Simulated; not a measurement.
# Cl6Cd2SbI3, a composed functional: a self-consistent calculation at fixed positions

Program: an electronic-structure code (development build), plane waves with its own PAW datasets. The cell is a known structure type with other elements put in, at an estimated volume. It was generated, and needn't be a real material.

## Input

Lengths are in Å, energies in eV and positions fractional. Keys for the starting density, mixing and convergence are left out.

```yaml
crystal:
  lattice:
    - [7.094627, 0.0, 0.0]
    - [1.107436, 7.096269, 0.0]
    - [0.941112, 0.128234, 7.652658]
  atoms:
    - { symbol: Cl, position: [0.71297, 0.69571, 0.44137] }
    - { symbol: Cl, position: [0.28703, 0.30429, 0.55863] }
    - { symbol: Cl, position: [0.84648, 0.2263, 0.49574] }
    - { symbol: Cl, position: [0.15352, 0.7737, 0.50426] }
    - { symbol: Cd, position: [0.49223, 0.24783, 0.90691] }
    - { symbol: Cd, position: [0.50777, 0.75217, 0.09309] }
    - { symbol: Sb, position: [0.0, 0.5, 0.5] }
    - { symbol: I, position: [0.66146, 0.23133, 0.16842] }
    - { symbol: I, position: [0.33854, 0.76867, 0.83158] }
    - { symbol: I, position: [0.0, 0.0, 0.0] }
    - { symbol: Cl, position: [0.09859, 0.47391, 0.19884] }
    - { symbol: Cl, position: [0.90141, 0.52609, 0.80116] }
kpoints:
  mp_grid: { grid: [3, 3, 3], shift: [0.5, 0.5, 0.5] }
magnetization:
  spin_polarized: false
scf:
  occupations: { method: fermi_dirac }
  lower_state_search: "off"
hamiltonian:
  pseudopotentials: { kind: paw }
  xc:
    exchange: { pbe: { weight: 1.0, kappa: 1.068, mu: 0.1737 } }
    correlation: lda
basis:
  ecutwfc: 420
```

## Result

- Free energy: -52192.7439 eV per cell, -4349.3953 eV per atom (its zero depends on the PAW datasets)
- Energy extrapolated to zero smearing: -52192.6357 eV per cell
- Valence electrons: 148
- k-points at the start of the run: 14
- Spin: not polarised

Electrons near each atom are the smooth valence density's integral over a sphere (radii in Å: Cl 1.28, Cd 1.40, Sb 1.40, I 1.40). The spheres may overlap, only waves up to 11 Å⁻¹ are summed, and the values aren't ionic charges.

| Atom | Electrons |
|---|---|
| Cl 1 | 6.25 |
| Cl 2 | 6.25 |
| Cl 3 | 6.27 |
| Cl 4 | 6.27 |
| Cd 5 | 18.68 |
| Cd 6 | 18.68 |
| Sb 7 | 13.33 |
| I 8 | 15.15 |
| I 9 | 15.15 |
| I 10 | 15.05 |
| Cl 11 | 6.29 |
| Cl 12 | 6.29 |

Long-wave Fourier components of the smooth valence density, as its integral over the cell times exp(-iG·r), in electrons:

| h k l | d, Å | Re | Im |
|---|---|---|---|
| 0 0 1 | 7.653 | 27.5 | 0.00 |
| 0 1 0 | 7.095 | -8.47 | 0.00 |
| 1 0 0 | 6.961 | -9.70 | 0.00 |
| 1 0 1 | 5.481 | -15.5 | 0.00 |
| 1 1 0 | 5.393 | 12.3 | 0.00 |
| 0 1 1 | 5.247 | 22.8 | 0.00 |
| 0 1 -1 | 5.160 | 29.5 | 0.00 |
| 1 0 -1 | 4.871 | -53.0 | 0.00 |
| 1 1 1 | 4.642 | 27.5 | 0.00 |
| 1 -1 0 | 4.631 | -25.5 | 0.00 |
| 1 1 -1 | 4.207 | 29.2 | 0.00 |
| 1 -1 1 | 4.087 | 23.1 | 0.00 |
| 1 -1 -1 | 3.849 | -5.31 | 0.00 |
| 0 0 2 | 3.826 | 30.6 | 0.00 |

This state isn't known to be the ground state.
